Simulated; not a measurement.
# Se2Li4, a composed functional: a self-consistent calculation at fixed positions

Program: an electronic-structure code (development build), plane waves with its own PAW datasets. The cell is strained, with displaced atoms. It was generated, and needn't be a real material.

## Input

Lengths are in Å, energies in eV and positions fractional. Keys for the starting density, mixing and convergence are left out.

```yaml
crystal:
  lattice:
    - [-2.952805, 0.078294, 3.011405]
    - [2.896444, -0.040999, 2.955044]
    - [-0.119293, 5.869327, 0.037295]
  atoms:
    - { symbol: Se, position: [0.977088, 0.003988, 0.986313] }
    - { symbol: Se, position: [0.484836, 0.494631, 0.5145] }
    - { symbol: Li, position: [0.984486, 0.475635, 0.245857] }
    - { symbol: Li, position: [0.493082, 0.980775, 0.729239] }
    - { symbol: Li, position: [0.005767, 0.486176, 0.77234] }
    - { symbol: Li, position: [0.495626, 0.970416, 0.254288] }
kpoints:
  mp_grid: { grid: [4, 4, 3], shift: [0.0, 0.5, 0.0] }
magnetization:
  spin_polarized: false
scf:
  occupations: { method: fermi_dirac }
  lower_state_search: "off"
hamiltonian:
  pseudopotentials: { kind: paw }
  xc: { exchange: r2scan, correlation: pbe }
basis:
  ecutwfc: 500
```

## Result

- Free energy: -11784.6556 eV per cell, -1964.1093 eV per atom (its zero depends on the PAW datasets)
- Energy extrapolated to zero smearing: -11784.6556 eV per cell
- Valence electrons: 44
- k-points at the start of the run: 24
- Spin: not polarised

Electrons near each atom are the smooth valence density's integral over a sphere (radii in Å: Se 1.40, Li 1.40). The spheres may overlap, only waves up to 11 Å⁻¹ are summed, and the values aren't ionic charges.

| Atom | Electrons |
|---|---|
| Se 1 | 15.25 |
| Se 2 | 15.25 |
| Li 3 | 2.80 |
| Li 4 | 2.97 |
| Li 5 | 2.97 |
| Li 6 | 2.79 |

Long-wave Fourier components of the smooth valence density, as its integral over the cell times exp(-iG·r), in electrons:

| h k l | d, Å | Re | Im |
|---|---|---|---|
| 0 0 1 | 5.865 | 0.03 | 2.54 |
| 1 0 0 | 4.214 | -0.09 | 0.62 |
| 0 1 0 | 4.136 | -0.02 | -0.63 |
| 1 0 1 | 3.485 | 24.7 | 2.82 |
| 0 1 -1 | 3.413 | 23.0 | 0.06 |
| 1 0 -1 | 3.363 | 23.7 | 2.88 |
| 0 1 1 | 3.348 | 22.8 | -0.05 |
| 1 1 0 | 2.983 | 14.5 | 1.46 |
| 0 0 2 | 2.933 | 14.1 | -0.07 |
| 1 -1 0 | 2.922 | 14.1 | 3.25 |
| 1 1 1 | 2.672 | -0.65 | 1.64 |
| 1 -1 1 | 2.659 | -0.31 | 2.84 |
| 1 1 -1 | 2.646 | 0.65 | -1.77 |
| 1 -1 -1 | 2.574 | 0.04 | -0.68 |

This state isn't known to be the ground state.
